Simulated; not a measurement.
# K4Sn4Sb4, r2SCAN: a self-consistent calculation at fixed positions

Program: an electronic-structure code (development build), plane waves with its own PAW datasets. The cell is a slab in vacuum. It was generated, and needn't be a real material.

## Input

Lengths are in Å, energies in eV and positions fractional. Keys for the starting density, mixing and convergence are left out.

```yaml
crystal:
  lattice:
    - [4.230407, 0.0, 0.0]
    - [-0.275268, 13.210455, 0.0]
    - [0.0, 0.0, 23.4322688]
  atoms:
    - { symbol: K, position: [0.462176, 0.700992, 0.36733308] }
    - { symbol: K, position: [0.938082, 0.68941, 0.5226899] }
    - { symbol: K, position: [0.926453, 0.190457, 0.42514619] }
    - { symbol: K, position: [0.466375, 0.169899, 0.57685676] }
    - { symbol: Sn, position: [0.427678, 0.988396, 0.46193971] }
    - { symbol: Sn, position: [0.987122, 0.967332, 0.62866864] }
    - { symbol: Sn, position: [0.381289, 0.487361, 0.47378396] }
    - { symbol: Sn, position: [0.928502, 0.464267, 0.63725237] }
    - { symbol: Sb, position: [0.459954, 0.397331, 0.36274763] }
    - { symbol: Sb, position: [0.882151, 0.366706, 0.52061831] }
    - { symbol: Sb, position: [0.964522, 0.890927, 0.41646778] }
    - { symbol: Sb, position: [0.42638, 0.876708, 0.57332872] }
kpoints:
  mp_grid: { grid: [4, 2, 1], shift: [0.5, 0.0, 0.0] }
magnetization:
  spin_polarized: false
scf:
  occupations: { method: fermi_dirac }
  lower_state_search: "off"
hamiltonian:
  pseudopotentials: { kind: paw }
  xc: r2scan
efield:
  axis: 3
  dipole_correction: true
basis:
  ecutwfc: 500
```

## Result

- Free energy: -56320.7337 eV per cell, -4693.3945 eV per atom (its zero depends on the PAW datasets)
- Energy extrapolated to zero smearing: -56320.6198 eV per cell
- Valence electrons: 152
- k-points at the start of the run: 4
- Spin: not polarised

Electrons near each atom are the smooth valence density's integral over a sphere (radii in Å: K 1.40, Sn 1.40, Sb 1.40). The spheres may overlap, only waves up to 11 Å⁻¹ are summed, and the values aren't ionic charges.

| Atom | Electrons |
|---|---|
| K 1 | 7.81 |
| K 2 | 7.84 |
| K 3 | 7.84 |
| K 4 | 7.83 |
| Sn 5 | 12.33 |
| Sn 6 | 12.24 |
| Sn 7 | 12.23 |
| Sn 8 | 11.98 |
| Sb 9 | 12.94 |
| Sb 10 | 13.15 |
| Sb 11 | 13.25 |
| Sb 12 | 13.22 |

Long-wave Fourier components of the smooth valence density, as its integral over the cell times exp(-iG·r), in electrons:

| h k l | d, Å | Re | Im |
|---|---|---|---|
| 0 0 1 | 23.432 | -127 | -0.42 |
| 0 1 0 | 13.210 | 1.83 | 0.04 |
| 0 0 2 | 11.716 | 66.7 | 1.49 |
| 0 1 1 | 11.508 | -3.92 | 6.89 |
| 0 1 -1 | 11.508 | -3.54 | -7.16 |
| 0 1 2 | 8.765 | 6.19 | -8.17 |
| 0 1 -2 | 8.765 | 5.87 | 7.89 |
| 0 0 3 | 7.811 | -7.12 | -3.21 |
| 0 1 3 | 6.723 | -2.33 | 3.33 |
| 0 1 -3 | 6.723 | -2.13 | 0.02 |
| 0 2 0 | 6.605 | 30.5 | 44.9 |
| 0 2 1 | 6.357 | -23.7 | -24.5 |
| 0 2 -1 | 6.357 | -23.9 | -47.9 |
| 0 0 4 | 5.858 | -23.6 | 4.94 |

This state isn't known to be the ground state.
